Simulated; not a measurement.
# Ca4Ge4Al4, PBE: a self-consistent calculation at fixed positions

Program: an electronic-structure code (development build), plane waves with its own PAW datasets. The cell is a crystal's, with a point defect. It was generated, and needn't be a real material.

## Input

Lengths are in Å, energies in eV and positions fractional. Keys for the starting density, mixing and convergence are left out.

```yaml
crystal:
  lattice:
    - [7.581271, -0.000817, 0.007474]
    - [-0.000484, 4.476667, 0.024308]
    - [0.008329, 0.045705, 8.454778]
  atoms:
    - { symbol: Ca, position: [0.044086, 0.204126, 0.684687] }
    - { symbol: Ca, position: [0.467116, 0.70342, 0.156504] }
    - { symbol: Ca, position: [0.523297, 0.255671, 0.817548] }
    - { symbol: Ca, position: [0.986407, 0.727443, 0.330915] }
    - { symbol: Ge, position: [0.25633, 0.232562, 0.383486] }
    - { symbol: Ge, position: [0.219626, 0.740607, 0.885735] }
    - { symbol: Al, position: [0.776172, 0.245273, 0.119685] }
    - { symbol: Ge, position: [0.707047, 0.78705, 0.600104] }
    - { symbol: Al, position: [0.112794, 0.238786, 0.081181] }
    - { symbol: Ge, position: [0.34585, 0.771599, 0.560753] }
    - { symbol: Al, position: [0.659891, 0.236029, 0.40891] }
    - { symbol: Al, position: [0.854257, 0.731232, 0.922531] }
kpoints:
  mp_grid: { grid: [3, 4, 2], shift: [0.5, 0.5, 0.0] }
magnetization:
  spin_polarized: false
scf:
  occupations: { method: fermi_dirac }
  lower_state_search: "off"
hamiltonian:
  pseudopotentials: { kind: paw }
  xc: pbe
basis:
  ecutwfc: 420
```

## Result

- Free energy: -26601.0462 eV per cell, -2216.7538 eV per atom (its zero depends on the PAW datasets)
- Energy extrapolated to zero smearing: -26600.9531 eV per cell
- Valence electrons: 108
- k-points at the start of the run: 12
- Spin: not polarised

Electrons near each atom are the smooth valence density's integral over a sphere (radii in Å: Ca 1.40, Ge 1.40, Al 1.40). The spheres may overlap, only waves up to 11 Å⁻¹ are summed, and the values aren't ionic charges.

| Atom | Electrons |
|---|---|
| Ca 1 | 8.47 |
| Ca 2 | 8.43 |
| Ca 3 | 8.40 |
| Ca 4 | 8.49 |
| Ge 5 | 12.89 |
| Ge 6 | 12.89 |
| Al 7 | 2.10 |
| Ge 8 | 12.86 |
| Al 9 | 1.91 |
| Ge 10 | 12.76 |
| Al 11 | 1.91 |
| Al 12 | 1.86 |

Long-wave Fourier components of the smooth valence density, as its integral over the cell times exp(-iG·r), in electrons:

| h k l | d, Å | Re | Im |
|---|---|---|---|
| 0 0 1 | 8.454 | -18.0 | 10.6 |
| 1 0 0 | 7.581 | -6.65 | -21.6 |
| 1 0 1 | 5.650 | -2.49 | -2.84 |
| 1 0 -1 | 5.639 | 2.36 | 3.41 |
| 0 1 0 | 4.476 | 3.61 | 19.8 |
| 0 0 2 | 4.227 | 0.50 | 3.36 |
| 0 1 1 | 3.974 | -10.7 | 2.62 |
| 0 1 -1 | 3.938 | -2.23 | -6.83 |
| 1 -1 0 | 3.855 | 2.37 | 5.87 |
| 1 1 0 | 3.854 | 0.23 | -5.12 |
| 2 0 0 | 3.791 | -11.3 | -0.92 |
| 1 0 2 | 3.695 | 14.8 | 5.35 |
| 1 0 -2 | 3.689 | -25.8 | -14.2 |
| 1 1 1 | 3.521 | 19.9 | 16.9 |

This state isn't known to be the ground state.
